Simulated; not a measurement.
# I12Na4Ni4, a composed functional: a self-consistent calculation at fixed positions

Program: an electronic-structure code (development build), plane waves with its own PAW datasets. The cell is a crystal's, with a point defect. It was generated, and needn't be a real material.

## Input

Lengths are in Å, energies in eV and positions fractional. Keys for the starting density, mixing and convergence are left out.

```yaml
crystal:
  lattice:
    - [7.40949, 0.164169, 0.008761]
    - [-3.555232, 6.478083, 6.455482]
    - [3.56991, -6.347086, 6.328823]
  atoms:
    - { symbol: I, position: [0.322513, 0.7021, 0.030388] }
    - { symbol: Na, position: [0.308644, 0.206818, 0.532866] }
    - { symbol: Na, position: [0.677139, 0.810765, 0.449436] }
    - { symbol: Na, position: [0.660871, 0.305063, 0.964224] }
    - { symbol: Ni, position: [0.008527, 0.01132, 0.00822] }
    - { symbol: Ni, position: [0.004716, 0.483914, 0.480727] }
    - { symbol: Ni, position: [0.997549, 0.240995, 0.246827] }
    - { symbol: Ni, position: [0.992289, 0.738439, 0.776022] }
    - { symbol: I, position: [0.168085, 0.77221, 0.451941] }
    - { symbol: I, position: [0.14728, 0.274277, 0.965541] }
    - { symbol: I, position: [0.84252, 0.462775, 0.305397] }
    - { symbol: I, position: [0.872509, 0.955261, 0.787482] }
    - { symbol: I, position: [0.684081, 0.059258, 0.188382] }
    - { symbol: Na, position: [0.678892, 0.544757, 0.712256] }
    - { symbol: I, position: [0.857382, 0.720561, 0.045328] }
    - { symbol: I, position: [0.86639, 0.233067, 0.538982] }
    - { symbol: I, position: [0.1943, 0.055963, 0.188169] }
    - { symbol: I, position: [0.135527, 0.546386, 0.709166] }
    - { symbol: I, position: [0.291057, 0.445685, 0.310981] }
    - { symbol: I, position: [0.344491, 0.963703, 0.801206] }
kpoints:
  mp_grid: { grid: [3, 2, 2], shift: [0.0, 0.0, 0.0] }
magnetization:
  spin_polarized: false
scf:
  occupations: { method: fermi_dirac }
  lower_state_search: "off"
hamiltonian:
  pseudopotentials: { kind: paw }
  xc: { exchange: { rpbe: 0.26, slater: 0.74 }, correlation: lyp }
basis:
  ecutwfc: 420
```

## Result

- Free energy: -117141.3952 eV per cell, -5857.0698 eV per atom (its zero depends on the PAW datasets)
- Energy extrapolated to zero smearing: -117141.1126 eV per cell
- Valence electrons: 312
- k-points at the start of the run: 8
- Spin: not polarised

Electrons near each atom are the smooth valence density's integral over a sphere (radii in Å: I 1.40, Na 1.40, Ni 1.38). The spheres may overlap, only waves up to 11 Å⁻¹ are summed, and the values aren't ionic charges.

| Atom | Electrons |
|---|---|
| I 1 | 15.00 |
| Na 2 | 8.12 |
| Na 3 | 8.08 |
| Na 4 | 8.09 |
| Ni 5 | 17.80 |
| Ni 6 | 18.19 |
| Ni 7 | 17.70 |
| Ni 8 | 17.75 |
| I 9 | 15.06 |
| I 10 | 15.16 |
| I 11 | 15.16 |
| I 12 | 15.12 |
| I 13 | 15.14 |
| Na 14 | 8.24 |
| I 15 | 15.10 |
| I 16 | 15.18 |
| I 17 | 15.15 |
| I 18 | 15.16 |
| I 19 | 15.24 |
| I 20 | 15.07 |

Long-wave Fourier components of the smooth valence density, as its integral over the cell times exp(-iG·r), in electrons:

| h k l | d, Å | Re | Im |
|---|---|---|---|
| 0 1 0 | 9.202 | 2.91 | -1.44 |
| 0 0 1 | 9.014 | 14.5 | -12.2 |
| 1 0 0 | 6.556 | 97.5 | -17.6 |
| 0 1 -1 | 6.489 | 88.1 | 3.44 |
| 1 0 1 | 6.412 | -2.54 | -2.20 |
| 1 -1 0 | 6.402 | -14.0 | 9.32 |
| 0 1 1 | 6.391 | 5.68 | 15.7 |
| 1 -1 1 | 6.313 | 78.8 | -7.50 |
| 1 1 0 | 4.675 | -4.76 | -1.73 |
| 1 0 -1 | 4.622 | -4.43 | -5.52 |
| 1 1 1 | 4.604 | -6.20 | 1.03 |
| 0 2 0 | 4.601 | 3.02 | -6.28 |
| 1 -1 -1 | 4.550 | 14.6 | -6.63 |
| 1 -2 0 | 4.511 | -3.08 | 4.24 |

This state isn't known to be the ground state.
